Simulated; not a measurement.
# Pb2F2Cl2, PBE: a self-consistent calculation at fixed positions

Program: an electronic-structure code (development build), plane waves with its own PAW datasets. The cell matches entry 9009176 of the Crystallography Open Database, at 1.033 times its volume per atom.

## Input

Lengths are in Å, energies in eV and positions fractional. Keys for the starting density, mixing and convergence are left out.

```yaml
crystal:
  lattice:
    - [4.151065, 0.0, 0.0]
    - [0.0, 4.151065, 0.0]
    - [0.0, 0.0, 7.309352]
  atoms:
    - { symbol: Pb, position: [0.0, 0.5, 0.2] }
    - { symbol: Pb, position: [0.5, 0.0, 0.8] }
    - { symbol: F, position: [0.0, 0.0, 0.0] }
    - { symbol: F, position: [0.5, 0.5, 0.0] }
    - { symbol: Cl, position: [0.0, 0.5, 0.65] }
    - { symbol: Cl, position: [0.5, 0.0, 0.35] }
kpoints:
  mp_grid: { grid: [4, 4, 3], shift: [0.5, 0.5, 0.5] }
magnetization:
  spin_polarized: false
scf:
  occupations: { method: gaussian, width: 0.1615 }
  lower_state_search: "off"
hamiltonian:
  pseudopotentials: { kind: paw }
  xc: pbe
basis:
  ecutwfc: 420
```

## Result

- Free energy: -27593.7417 eV per cell, -4598.9569 eV per atom (its zero depends on the PAW datasets)
- Energy extrapolated to zero smearing: -27593.7417 eV per cell
- Valence electrons: 56
- k-points at the start of the run: 6
- Spin: not polarised

Electrons near each atom are the smooth valence density's integral over a sphere (radii in Å: Pb 1.40, F 0.96, Cl 1.28). The spheres may overlap, only waves up to 11 Å⁻¹ are summed, and the values aren't ionic charges.

| Atom | Electrons |
|---|---|
| Pb 1 | 11.72 |
| Pb 2 | 11.72 |
| F 3 | 6.68 |
| F 4 | 6.68 |
| Cl 5 | 6.19 |
| Cl 6 | 6.19 |

Long-wave Fourier components of the smooth valence density, as its integral over the cell times exp(-iG·r), in electrons:

| h k l | d, Å | Re | Im |
|---|---|---|---|
| 0 0 1 | 7.309 | 13.6 | 0.00 |
| 0 0 2 | 3.655 | -5.07 | 0.00 |
| 0 1 1 | 3.610 | 0.00 | 9.44 |
| 0 1 -1 | 3.610 | 0.00 | -9.44 |
| 1 0 1 | 3.610 | 0.00 | -9.44 |
| 1 0 -1 | 3.610 | 0.00 | 9.44 |
| 1 1 0 | 2.935 | -10.5 | 0.00 |
| 1 -1 0 | 2.935 | -10.5 | 0.00 |
| 0 1 2 | 2.743 | 0.00 | 13.7 |
| 0 1 -2 | 2.743 | 0.00 | -13.7 |
| 1 0 2 | 2.743 | 0.00 | -13.7 |
| 1 0 -2 | 2.743 | 0.00 | 13.7 |
| 1 1 1 | 2.724 | 9.82 | 0.00 |
| 1 1 -1 | 2.724 | 9.82 | 0.00 |

This state isn't known to be the ground state.
